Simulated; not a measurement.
# Cs4Si2P4, a composed functional: a self-consistent calculation at fixed positions

Program: an electronic-structure code (development build), plane waves with its own PAW datasets. The cell is a known structure type with other elements put in, at an estimated volume, with no exact symmetry. It was generated, and needn't be a real material.

## Input

Lengths are in Å, energies in eV and positions fractional. Keys for the starting density, mixing and convergence are left out.

```yaml
crystal:
  lattice:
    - [0.00109056, 0.0019265, 6.26634782]
    - [7.07996178, -3.74027331, 3.13325731]
    - [7.12369383, 3.82512994, -3.13077023]
  atoms:
    - { symbol: Cs, position: [0.34046, 0.008838, 0.687979] }
    - { symbol: Cs, position: [0.657084, 0.989559, 0.307961] }
    - { symbol: Cs, position: [0.170689, 0.683868, 0.016899] }
    - { symbol: Cs, position: [0.828304, 0.308323, 0.983077] }
    - { symbol: Si, position: [0.247608, 0.496148, 0.504507] }
    - { symbol: Si, position: [0.768669, 0.497838, 0.507871] }
    - { symbol: P, position: [0.339401, 0.745445, 0.432995] }
    - { symbol: P, position: [0.664052, 0.257729, 0.565762] }
    - { symbol: P, position: [0.147192, 0.437712, 0.736915] }
    - { symbol: P, position: [0.847424, 0.553967, 0.262406] }
kpoints:
  mp_grid: { grid: [4, 3, 3], shift: [0.0, 0.5, 0.5] }
magnetization:
  spin_polarized: false
scf:
  occupations: { method: fermi_dirac }
  lower_state_search: "off"
hamiltonian:
  pseudopotentials: { kind: paw }
  xc: { exchange: { rpw86: 0.49, slater: 0.51 }, correlation: pbe }
basis:
  ecutwfc: 420
```

## Result

- Free energy: -26525.1680 eV per cell, -2652.5168 eV per atom (its zero depends on the PAW datasets)
- Energy extrapolated to zero smearing: -26525.1673 eV per cell
- Valence electrons: 64
- k-points at the start of the run: 19
- Spin: not polarised

Electrons near each atom are the smooth valence density's integral over a sphere (radii in Å: Cs 1.40, Si 1.40, P 1.39). The spheres may overlap, only waves up to 11 Å⁻¹ are summed, and the values aren't ionic charges.

| Atom | Electrons |
|---|---|
| Cs 1 | 6.67 |
| Cs 2 | 6.67 |
| Cs 3 | 6.67 |
| Cs 4 | 6.67 |
| Si 5 | 3.52 |
| Si 6 | 3.63 |
| P 7 | 4.45 |
| P 8 | 4.47 |
| P 9 | 4.63 |
| P 10 | 4.52 |

Long-wave Fourier components of the smooth valence density, as its integral over the cell times exp(-iG·r), in electrons:

| h k l | d, Å | Re | Im |
|---|---|---|---|
| 0 1 1 | 7.101 | 5.45 | -0.20 |
| 0 0 1 | 6.712 | -5.88 | 0.13 |
| 0 1 0 | 6.646 | -5.74 | -0.37 |
| 1 1 0 | 5.734 | 0.40 | -0.30 |
| 1 0 -1 | 5.732 | -0.69 | -0.12 |
| 1 0 0 | 4.828 | 0.00 | 0.06 |
| 1 1 -1 | 4.825 | 0.57 | 0.46 |
| 0 1 2 | 4.035 | -11.9 | 0.13 |
| 1 1 1 | 4.007 | 7.21 | 0.37 |
| 1 0 -2 | 4.005 | 6.77 | -0.07 |
| 0 2 1 | 3.992 | -12.2 | -0.70 |
| 1 -1 -1 | 3.978 | -5.70 | 0.18 |
| 1 2 0 | 3.977 | -6.03 | -0.27 |
| 0 1 -1 | 3.784 | -7.98 | 0.12 |

This state isn't known to be the ground state.
